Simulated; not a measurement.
# Co4Zr4As4, r2SCAN: a self-consistent calculation at fixed positions

Program: an electronic-structure code (development build), plane waves with its own PAW datasets. The cell is a known structure type with other elements put in, at an estimated volume. It was generated, and needn't be a real material.

## Input

Lengths are in Å, energies in eV and positions fractional. Keys for the starting density, mixing and convergence are left out.

```yaml
crystal:
  lattice:
    - [6.23388, 0.0, 0.0]
    - [0.0, 3.673031, 0.0]
    - [0.0, 0.0, 7.050459]
  atoms:
    - { symbol: Co, position: [0.14249, 0.25, 0.43558] }
    - { symbol: Co, position: [0.35751, 0.75, 0.93558] }
    - { symbol: Co, position: [0.64249, 0.25, 0.06442] }
    - { symbol: Co, position: [0.85751, 0.75, 0.56442] }
    - { symbol: Zr, position: [0.02777, 0.25, 0.83118] }
    - { symbol: Zr, position: [0.47223, 0.75, 0.33118] }
    - { symbol: Zr, position: [0.52777, 0.25, 0.66882] }
    - { symbol: Zr, position: [0.97223, 0.75, 0.16882] }
    - { symbol: As, position: [0.76751, 0.25, 0.37393] }
    - { symbol: As, position: [0.73249, 0.75, 0.87393] }
    - { symbol: As, position: [0.26751, 0.25, 0.12607] }
    - { symbol: As, position: [0.23249, 0.75, 0.62607] }
kpoints:
  mp_grid: { grid: [3, 5, 3], shift: [0.0, 0.0, 0.5] }
magnetization:
  spin_polarized: false
scf:
  occupations: { method: cold, width: 0.0153 }
  lower_state_search: "off"
hamiltonian:
  pseudopotentials: { kind: paw }
  xc: r2scan
basis:
  ecutwfc: 500
```

## Result

- Free energy: -56772.8951 eV per cell, -4731.0746 eV per atom (its zero depends on the PAW datasets)
- Energy extrapolated to zero smearing: -56772.8949 eV per cell
- Valence electrons: 176
- k-points at the start of the run: 12
- Spin: not polarised

Electrons near each atom are the smooth valence density's integral over a sphere (radii in Å: Co 1.39, Zr 1.40, As 1.40). The spheres may overlap, only waves up to 11 Å⁻¹ are summed, and the values aren't ionic charges.

| Atom | Electrons |
|---|---|
| Co 1 | 17.36 |
| Co 2 | 17.36 |
| Co 3 | 17.36 |
| Co 4 | 17.36 |
| Zr 5 | 10.41 |
| Zr 6 | 10.41 |
| Zr 7 | 10.41 |
| Zr 8 | 10.41 |
| As 9 | 14.95 |
| As 10 | 14.95 |
| As 11 | 14.95 |
| As 12 | 14.95 |

Long-wave Fourier components of the smooth valence density, as its integral over the cell times exp(-iG·r), in electrons:

| h k l | d, Å | Re | Im |
|---|---|---|---|
| 1 0 1 | 4.670 | -21.3 | 0.00 |
| 1 0 -1 | 4.670 | -21.3 | 0.00 |
| 0 0 2 | 3.525 | 22.3 | 0.00 |
| 0 1 1 | 3.257 | -28.3 | 0.00 |
| 0 1 -1 | 3.257 | 28.3 | 0.00 |
| 2 0 0 | 3.117 | -28.3 | 0.00 |
| 1 0 2 | 3.069 | -8.00 | 0.00 |
| 1 0 -2 | 3.069 | 8.00 | 0.00 |
| 1 1 1 | 2.887 | 6.30 | 0.00 |
| 1 1 -1 | 2.887 | 6.30 | 0.00 |
| 1 -1 1 | 2.887 | -6.30 | 0.00 |
| 1 -1 -1 | 2.887 | -6.30 | 0.00 |
| 2 0 1 | 2.851 | -6.30 | 0.00 |
| 2 0 -1 | 2.851 | 6.30 | 0.00 |

This state isn't known to be the ground state.
